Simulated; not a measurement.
# Pb2V2O6, r2SCAN: a self-consistent calculation at fixed positions

Program: an electronic-structure code (development build), plane waves with its own PAW datasets. The cell matches entry 4004042 of the Crystallography Open Database, at 0.972 times its volume per atom.

## Input

Lengths are in Å, energies in eV and positions fractional. Keys for the starting density, mixing and convergence are left out.

```yaml
crystal:
  lattice:
    - [3.76831228, 3.76831228, 0.0]
    - [3.76831228, -3.76831228, 0.0]
    - [0.0, 0.0, 4.6330336]
  atoms:
    - { symbol: Pb, position: [0.0, 0.0, 0.0] }
    - { symbol: Pb, position: [0.5, 0.5, 0.0] }
    - { symbol: V, position: [0.0, 0.5, 0.5668] }
    - { symbol: V, position: [0.5, 0.0, 0.5668] }
    - { symbol: O, position: [0.0, 0.5, 0.2102] }
    - { symbol: O, position: [0.5, 0.0, 0.2102] }
    - { symbol: O, position: [0.25, 0.25, 0.6889] }
    - { symbol: O, position: [0.75, 0.75, 0.6889] }
    - { symbol: O, position: [0.25, 0.75, 0.6889] }
    - { symbol: O, position: [0.75, 0.25, 0.6889] }
kpoints:
  mp_grid: { grid: [4, 4, 4], shift: [0.0, 0.0, 0.5] }
magnetization:
  spin_polarized: true
scf:
  occupations: { method: fermi_dirac }
hamiltonian:
  pseudopotentials: { kind: paw }
  xc: r2scan
basis:
  ecutwfc: 500
```

## Result

- Free energy: -33092.9718 eV per cell, -3309.2972 eV per atom (its zero depends on the PAW datasets)
- Energy extrapolated to zero smearing: -33092.9696 eV per cell
- Valence electrons: 90
- k-points at the start of the run: 32 (the crystal's symmetry wasn't imposed)
- Spin: collinear
- Total spin moment of the cell: about 0.0 μB

Electrons near each atom are the smooth valence density's integral over a sphere (radii in Å: Pb 1.40, V 1.40, O 0.95). The spheres may overlap, only waves up to 11 Å⁻¹ are summed, and the values aren't ionic charges. The spin moments are the program's own, from other spheres that don't overlap.

| Atom | Electrons | Spin moment, μB |
|---|---|---|
| Pb 1 | 11.94 | 0.00 |
| Pb 2 | 11.94 | 0.00 |
| V 3 | 13.54 | -0.69 |
| V 4 | 13.54 | 0.69 |
| O 5 | 5.74 | 0.08 |
| O 6 | 5.74 | -0.08 |
| O 7 | 5.76 | 0.00 |
| O 8 | 5.76 | 0.00 |
| O 9 | 5.76 | 0.00 |
| O 10 | 5.76 | 0.00 |

Long-wave Fourier components of the smooth valence density, as its integral over the cell times exp(-iG·r), in electrons:

| h k l | d, Å | Re | Im |
|---|---|---|---|
| 0 0 1 | 4.633 | -3.78 | 17.9 |
| 1 1 0 | 3.768 | -10.5 | 0.00 |
| 1 -1 0 | 3.768 | -10.5 | 0.00 |
| 1 1 1 | 2.923 | 27.2 | 1.94 |
| 1 1 -1 | 2.923 | 27.2 | -1.94 |
| 1 -1 1 | 2.923 | 27.2 | 1.94 |
| 1 -1 -1 | 2.923 | 27.2 | -1.94 |
| 0 2 0 | 2.665 | 19.7 | 0.00 |
| 2 0 0 | 2.665 | 19.7 | 0.00 |
| 0 0 2 | 2.317 | 2.93 | -23.8 |
| 0 2 1 | 2.310 | 5.97 | -15.3 |
| 0 2 -1 | 2.310 | 5.97 | 15.3 |
| 2 0 1 | 2.310 | 5.97 | -15.3 |
| 2 0 -1 | 2.310 | 5.97 | 15.3 |

This state isn't known to be the ground state.
